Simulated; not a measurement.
# Se8Ga2Ho3Na, PBE: a self-consistent calculation at fixed positions

Program: an electronic-structure code (development build), plane waves with its own PAW datasets. The cell is a known structure type with other elements put in, then strained and with its atoms displaced. It was generated, and needn't be a real material.

## Input

Lengths are in Å, energies in eV and positions fractional. Keys for the starting density, mixing and convergence are left out.

```yaml
crystal:
  lattice:
    - [8.274634, 0.211793, -0.010044]
    - [-3.953899, 6.750822, -0.046079]
    - [-0.008095, -0.047557, 6.404059]
  atoms:
    - { symbol: Se, position: [0.339214, 0.655754, 0.738528] }
    - { symbol: Se, position: [0.636775, 0.340692, 0.231207] }
    - { symbol: Se, position: [0.635609, 0.813893, 0.262803] }
    - { symbol: Se, position: [0.205198, 0.855554, 0.252282] }
    - { symbol: Se, position: [0.165316, 0.33869, 0.210627] }
    - { symbol: Se, position: [0.807687, 0.687531, 0.726251] }
    - { symbol: Se, position: [0.800579, 0.19491, 0.767568] }
    - { symbol: Se, position: [0.305819, 0.155775, 0.761459] }
    - { symbol: Ga, position: [0.351911, 0.714065, 0.39075] }
    - { symbol: Ga, position: [0.673095, 0.305072, 0.629913] }
    - { symbol: Ho, position: [0.483451, 0.02812, 0.016403] }
    - { symbol: Ho, position: [0.970176, 0.50004, 0.965646] }
    - { symbol: Ho, position: [0.505433, 0.485444, 0.977464] }
    - { symbol: Na, position: [0.019947, 0.012371, 0.50513] }
kpoints:
  mp_grid: { grid: [3, 3, 3], shift: [0.0, 0.0, 0.0] }
magnetization:
  spin_polarized: false
scf:
  occupations: { method: fermi_dirac }
  lower_state_search: "off"
hamiltonian:
  pseudopotentials: { kind: paw }
  xc: pbe
basis:
  ecutwfc: 420
```

## Result

- Free energy: -86767.1709 eV per cell, -6197.6551 eV per atom (its zero depends on the PAW datasets)
- Energy extrapolated to zero smearing: -86766.1471 eV per cell
- Valence electrons: 226
- k-points at the start of the run: 14
- Spin: not polarised

Electrons near each atom are the smooth valence density's integral over a sphere (radii in Å: Se 1.40, Ga 1.40, Ho 1.40, Na 1.40). The spheres may overlap, only waves up to 11 Å⁻¹ are summed, and the values aren't ionic charges.

| Atom | Electrons |
|---|---|
| Se 1 | 15.14 |
| Se 2 | 15.27 |
| Se 3 | 15.11 |
| Se 4 | 15.29 |
| Se 5 | 14.93 |
| Se 6 | 15.02 |
| Se 7 | 15.79 |
| Se 8 | 15.07 |
| Ga 9 | 12.50 |
| Ga 10 | 12.75 |
| Ho 11 | 19.18 |
| Ho 12 | 19.03 |
| Ho 13 | 19.12 |
| Na 14 | 8.34 |

Long-wave Fourier components of the smooth valence density, as its integral over the cell times exp(-iG·r), in electrons:

| h k l | d, Å | Re | Im |
|---|---|---|---|
| 1 0 0 | 7.247 | -34.7 | -1.10 |
| 1 -1 0 | 6.919 | -23.1 | -10.4 |
| 0 1 0 | 6.849 | -19.1 | -5.22 |
| 0 0 1 | 6.404 | 33.2 | 6.25 |
| 1 0 -1 | 4.821 | 3.30 | -7.78 |
| 1 0 1 | 4.776 | -34.1 | 8.23 |
| 1 -1 1 | 4.713 | -2.97 | -8.03 |
| 0 1 -1 | 4.713 | -35.7 | -6.68 |
| 1 -1 -1 | 4.686 | -25.1 | -10.5 |
| 0 1 1 | 4.644 | -5.78 | -24.0 |
| 2 -1 0 | 4.133 | 12.9 | -0.54 |
| 1 1 0 | 4.088 | 11.0 | -14.5 |
| 1 -2 0 | 3.911 | 13.9 | -11.9 |
| 2 0 0 | 3.623 | -10.6 | 0.12 |

This state isn't known to be the ground state.
